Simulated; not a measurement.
# Cu2K2Bi2, r2SCAN with spin-orbit coupling: a self-consistent calculation at fixed positions

Program: an electronic-structure code (development build), plane waves with its own PAW datasets. The cell is a known structure type with other elements put in, at an estimated volume. It was generated, and needn't be a real material.

## Input

Lengths are in Å, energies in eV and positions fractional. Keys for the starting density, mixing and convergence are left out.

```yaml
crystal:
  lattice:
    - [2.246068, 3.890301, 0.0]
    - [-2.246068, 3.890301, 0.0]
    - [0.0, 0.0, 10.021694]
  atoms:
    - { symbol: Cu, position: [0.3333, 0.3334, 0.75], spin: 1, spin_axis: [0.0, 0.0, 1.0] }
    - { symbol: Cu, position: [0.6666, 0.6667, 0.25], spin: 1, spin_axis: [0.0, 0.0, 1.0] }
    - { symbol: K, position: [0.0, 0.0, 0.0] }
    - { symbol: K, position: [0.0, 0.0, 0.5] }
    - { symbol: Bi, position: [0.3333, 0.3334, 0.25] }
    - { symbol: Bi, position: [0.6666, 0.6667, 0.75] }
kpoints:
  mp_grid: { grid: [5, 5, 2], shift: [0.0, 0.0, 0.5] }
magnetization:
  noncollinear: true
  spin_orbit: true
scf:
  occupations: { method: gaussian, width: 0.0552 }
hamiltonian:
  pseudopotentials: { kind: paw_fr }
  xc: r2scan
basis:
  ecutwfc: 500
```

## Result

- Free energy: -41098.5449 eV per cell, -6849.7575 eV per atom (its zero depends on the PAW datasets)
- Energy extrapolated to zero smearing: -41098.5424 eV per cell
- Valence electrons: 86
- k-points at the start of the run: 15
- Spin: spinor wavefunctions
- Total spin moment of the cell: about (0.0, 0.0, 0.3) μB

Electrons near each atom are the smooth valence density's integral over a sphere (radii in Å: Cu 1.40, K 1.40, Bi 1.40). The spheres may overlap, only waves up to 11 Å⁻¹ are summed, and the values aren't ionic charges. The spin moments are the program's own, under a smooth weight round each atom that overlaps its neighbours', so an atom can show some of a neighbour's spin and they needn't add up to the total.

| Atom | Electrons | Spin moment (x, y, z), μB |
|---|---|---|
| Cu 1 | 18.47 | 0.00, 0.00, 0.02 |
| Cu 2 | 18.47 | 0.00, 0.00, 0.02 |
| K 3 | 7.85 | 0.00, 0.00, 0.00 |
| K 4 | 7.85 | 0.00, 0.00, 0.00 |
| Bi 5 | 13.06 | 0.00, 0.00, 0.03 |
| Bi 6 | 13.06 | 0.00, 0.00, 0.03 |

Long-wave Fourier components of the smooth valence density, as its integral over the cell times exp(-iG·r), in electrons:

| h k l | d, Å | Re | Im |
|---|---|---|---|
| 0 0 2 | 5.011 | -43.7 | 0.00 |
| 0 1 0 | 3.890 | -13.9 | 0.01 |
| 1 0 0 | 3.890 | -13.9 | -0.01 |
| 1 1 0 | 3.890 | -13.9 | 0.00 |
| 0 1 1 | 3.627 | 10.7 | 0.00 |
| 0 1 -1 | 3.627 | -10.7 | 0.00 |
| 1 0 1 | 3.627 | 10.7 | 0.00 |
| 1 0 -1 | 3.627 | -10.7 | 0.00 |
| 1 1 1 | 3.627 | -10.7 | 0.00 |
| 1 1 -1 | 3.627 | 10.7 | 0.00 |
| 0 1 2 | 3.073 | 33.1 | -0.01 |
| 0 1 -2 | 3.073 | 33.1 | -0.01 |
| 1 0 2 | 3.073 | 33.1 | 0.01 |
| 1 0 -2 | 3.073 | 33.1 | 0.01 |

This state isn't known to be the ground state.
